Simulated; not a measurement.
# Se2CrKBe, a composed functional: a self-consistent calculation at fixed positions

Program: an electronic-structure code (development build), plane waves with its own PAW datasets. The cell is a crystal's, with a point defect. It was generated, and needn't be a real material.

## Input

Lengths are in Å, energies in eV and positions fractional. Keys for the starting density, mixing and convergence are left out.

```yaml
crystal:
  lattice:
    - [0.030491, 3.893063, -0.022762]
    - [3.329962, -1.920123, -0.010801]
    - [-1.048415, 1.982007, -7.534784]
  atoms:
    - { symbol: Se, position: [0.766656, 0.727062, 0.186908] }
    - { symbol: Se, position: [0.224204, 0.28174, 0.824538] }
    - { symbol: Cr, position: [0.511022, 0.012855, 2.0e-06] }
    - { symbol: K, position: [0.003204, 0.508653, 0.501867] }
    - { symbol: Be, position: [0.939897, 0.731485, 0.85865] }
kpoints:
  mp_grid: { grid: [5, 5, 3], shift: [0.0, 0.5, 0.0] }
magnetization:
  spin_polarized: false
scf:
  occupations: { method: cold, width: 0.0963 }
  lower_state_search: "off"
hamiltonian:
  pseudopotentials: { kind: paw }
  xc:
    exchange: { pbe: { weight: 1.0, kappa: 0.871, mu: 0.2263 } }
    correlation: pbe
basis:
  ecutwfc: 420
```

## Result

- Free energy: -15960.7138 eV per cell, -3192.1428 eV per atom (its zero depends on the PAW datasets)
- Energy extrapolated to zero smearing: -15960.7115 eV per cell
- Valence electrons: 57
- k-points at the start of the run: 38
- Spin: not polarised

Electrons near each atom are the smooth valence density's integral over a sphere (radii in Å: Se 1.40, Cr 1.40, K 1.40, Be 1.31). The spheres may overlap, only waves up to 11 Å⁻¹ are summed, and the values aren't ionic charges.

| Atom | Electrons |
|---|---|
| Se 1 | 15.10 |
| Se 2 | 15.42 |
| Cr 3 | 13.43 |
| K 4 | 7.88 |
| Be 5 | 2.62 |

Long-wave Fourier components of the smooth valence density, as its integral over the cell times exp(-iG·r), in electrons:

| h k l | d, Å | Re | Im |
|---|---|---|---|
| 0 0 1 | 7.530 | 18.7 | 0.83 |
| 0 0 2 | 3.765 | 0.34 | 1.91 |
| 1 0 0 | 3.342 | -0.74 | 0.96 |
| 0 1 0 | 3.315 | 0.58 | 0.36 |
| 1 -1 1 | 3.307 | -0.94 | -0.22 |
| 1 0 1 | 3.260 | 6.91 | 1.38 |
| 1 -1 0 | 3.202 | 6.73 | 0.29 |
| 0 1 -1 | 3.196 | -6.30 | -0.76 |
| 0 1 1 | 2.895 | 31.2 | -1.73 |
| 1 0 -1 | 2.884 | -31.4 | -0.68 |
| 1 -1 2 | 2.880 | -31.5 | 0.32 |
| 1 0 2 | 2.732 | 9.18 | 0.25 |
| 1 -1 -1 | 2.683 | 9.06 | 0.96 |
| 0 1 -2 | 2.671 | -8.20 | -1.22 |

This state isn't known to be the ground state.
